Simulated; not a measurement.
# O5Li5Bi, PBE: a self-consistent calculation at fixed positions

Program: an electronic-structure code (development build), plane waves with its own PAW datasets. The cell matches entry 1530020 of the Crystallography Open Database, at 1.047 times its volume per atom.

## Input

Lengths are in Å, energies in eV and positions fractional. Keys for the starting density, mixing and convergence are left out.

```yaml
crystal:
  lattice:
    - [0.0, 4.212124, 0.0]
    - [5.059017, -2.106062, 0.0]
    - [2.012782, 0.0, -5.687058]
  atoms:
    - { symbol: O, position: [0.501, 0.002, 0.929] }
    - { symbol: O, position: [0.833, 0.666, 0.307] }
    - { symbol: Li, position: [0.287, 0.574, 0.337] }
    - { symbol: Bi, position: [0.0, 0.0, 0.0] }
    - { symbol: Li, position: [0.717, 0.434, 0.655] }
    - { symbol: O, position: [0.154, 0.308, 0.664] }
    - { symbol: Li, position: [0.989, 0.978, 0.457] }
    - { symbol: Li, position: [0.67, 0.34, 0.148] }
    - { symbol: O, position: [0.849, 0.698, 0.809] }
    - { symbol: O, position: [0.139, 0.278, 0.162] }
    - { symbol: Li, position: [0.293, 0.586, 0.862] }
kpoints:
  mp_grid: { grid: [5, 4, 3], shift: [0.0, 0.0, 0.0] }
magnetization:
  spin_polarized: false
scf:
  occupations: { method: fermi_dirac }
  lower_state_search: "off"
hamiltonian:
  pseudopotentials: { kind: paw }
  xc: pbe
basis:
  ecutwfc: 420
```

## Result

- Free energy: -16261.8342 eV per cell, -1478.3486 eV per atom (its zero depends on the PAW datasets)
- Energy extrapolated to zero smearing: -16261.8341 eV per cell
- Valence electrons: 60
- k-points at the start of the run: 31
- Spin: not polarised

Electrons near each atom are the smooth valence density's integral over a sphere (radii in Å: O 0.95, Li 1.40, Bi 1.40). The spheres may overlap, only waves up to 11 Å⁻¹ are summed, and the values aren't ionic charges.

| Atom | Electrons |
|---|---|
| O 1 | 5.66 |
| O 2 | 5.68 |
| Li 3 | 3.11 |
| Bi 4 | 13.29 |
| Li 5 | 3.44 |
| O 6 | 5.65 |
| Li 7 | 3.25 |
| Li 8 | 2.99 |
| O 9 | 5.64 |
| O 10 | 5.76 |
| Li 11 | 3.29 |

Long-wave Fourier components of the smooth valence density, as the integral over the cell of the density times exp(-iG·r), in electrons:

| h k l | d, Å | Re | Im |
|---|---|---|---|
| 0 0 1 | 5.687 | 15.3 | 1.85 |
| 0 1 0 | 4.769 | 3.76 | -0.97 |
| 0 1 1 | 4.460 | 13.2 | 0.64 |
| 1 0 0 | 3.853 | 16.1 | 0.49 |
| 1 -1 0 | 3.853 | 16.1 | -0.49 |
| 1 0 1 | 3.410 | 2.44 | -2.53 |
| 1 -1 -1 | 3.410 | 2.44 | 2.53 |
| 0 1 -1 | 3.170 | 12.7 | -1.74 |
| 1 0 -1 | 3.007 | 1.62 | 1.76 |
| 1 -1 1 | 3.007 | 1.62 | -1.76 |
| 0 1 2 | 2.906 | 0.65 | 1.70 |
| 0 0 2 | 2.844 | -1.33 | 2.22 |
| 1 1 1 | 2.588 | 1.47 | -2.58 |
| 1 -2 -1 | 2.588 | 1.47 | 2.58 |

This state isn't known to be the ground state.
